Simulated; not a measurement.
# Sr8O8, PBE +U: a self-consistent calculation at fixed positions

Program: an electronic-structure code (development build), plane waves with its own PAW datasets. The cell is a crystal's, with a point defect. It was generated, and needn't be a real material.

## Input

Lengths are in Å, energies in eV and positions fractional. Keys for the starting density, mixing and convergence are left out.

```yaml
crystal:
  lattice:
    - [0.0, 5.11978321, 5.11978321]
    - [5.11978321, 0.0, 5.11978321]
    - [5.11978321, 5.11978321, 0.0]
  atoms:
    - { symbol: Sr, position: [0.0, 0.0, 0.0] }
    - { symbol: Sr, position: [0.008694858, 0.008694858, 0.491305142] }
    - { symbol: Sr, position: [0.008694858, 0.491305142, 0.008694858] }
    - { symbol: Sr, position: [0.008694858, 0.491305142, 0.491305142] }
    - { symbol: Sr, position: [0.491305142, 0.008694858, 0.008694858] }
    - { symbol: Sr, position: [0.491305142, 0.008694858, 0.491305142] }
    - { symbol: Sr, position: [0.491305142, 0.491305142, 0.008694858] }
    - { symbol: Sr, position: [0.5, 0.5, 0.5] }
    - { symbol: O, position: [0.25, 0.25, 0.25] }
    - { symbol: O, position: [0.25, 0.25, 0.75] }
    - { symbol: O, position: [0.25, 0.75, 0.25] }
    - { symbol: O, position: [0.25, 0.75, 0.75] }
    - { symbol: O, position: [0.75, 0.25, 0.25] }
    - { symbol: O, position: [0.75, 0.25, 0.75] }
    - { symbol: O, position: [0.75, 0.75, 0.25] }
    - { symbol: O, position: [0.75, 0.75, 0.75], spin: 1.0 }
kpoints:
  mp_grid: { grid: [3, 3, 3], shift: [0.0, 0.0, 0.0] }
magnetization:
  spin_polarized: true
scf:
  occupations: { method: gaussian, width: 0.0171 }
hamiltonian:
  pseudopotentials: { kind: paw }
  xc: pbe
  hubbard:
    projectors: all-electron-ortho-atomic
    sites: [{ species: O, l: p, u_eff: 8.86 }]
basis:
  ecutwfc: 420
total_charge: 1
```

## Result

- Free energy: -32909.2850 eV per cell, -2056.8303 eV per atom (its zero depends on the PAW datasets)
- Energy extrapolated to zero smearing: -32909.2850 eV per cell
- Valence electrons: 127
- k-points at the start of the run: 14 (the crystal's symmetry wasn't imposed)
- Spin: collinear
- Total spin moment of the cell: about 1.0 μB

Electrons near each atom are the smooth valence density's integral over a sphere (radii in Å: Sr 1.40, O 0.95). The spheres may overlap, only waves up to 11 Å⁻¹ are summed, and the values aren't ionic charges. The spin moments are the program's own, from other spheres that don't overlap.

| Atom | Electrons | Spin moment, μB |
|---|---|---|
| Sr 1 | 8.10 | 0.00 |
| Sr 2 | 8.10 | 0.00 |
| Sr 3 | 8.09 | 0.00 |
| Sr 4 | 8.09 | 0.00 |
| Sr 5 | 8.09 | 0.00 |
| Sr 6 | 8.09 | 0.00 |
| Sr 7 | 8.10 | 0.00 |
| Sr 8 | 8.10 | 0.00 |
| O 9 | 5.80 | 0.01 |
| O 10 | 5.75 | 0.00 |
| O 11 | 5.75 | 0.00 |
| O 12 | 5.75 | 0.00 |
| O 13 | 5.75 | 0.00 |
| O 14 | 5.75 | 0.00 |
| O 15 | 5.75 | 0.00 |
| O 16 | 5.47 | 0.90 |

Long-wave Fourier components of the smooth valence density, as its integral over the cell times exp(-iG·r), in electrons:

| h k l | d, Å | Re | Im |
|---|---|---|---|
| 0 0 1 | 5.912 | 0.00 | -2.86 |
| 0 1 0 | 5.912 | 0.00 | -2.81 |
| 1 0 0 | 5.912 | 0.00 | -2.81 |
| 1 1 1 | 5.912 | 0.00 | 2.86 |
| 0 1 1 | 5.120 | 0.39 | 0.00 |
| 1 0 1 | 5.120 | 0.39 | 0.00 |
| 1 1 0 | 5.120 | 0.46 | 0.00 |
| 0 1 -1 | 3.620 | -0.22 | 0.00 |
| 1 0 -1 | 3.620 | -0.22 | 0.00 |
| 1 1 2 | 3.620 | -0.28 | 0.00 |
| 1 2 1 | 3.620 | -0.22 | 0.00 |
| 1 -1 0 | 3.620 | -0.04 | 0.00 |
| 2 1 1 | 3.620 | -0.22 | 0.00 |
| 0 1 2 | 3.087 | 0.00 | -0.18 |

This state isn't known to be the ground state.
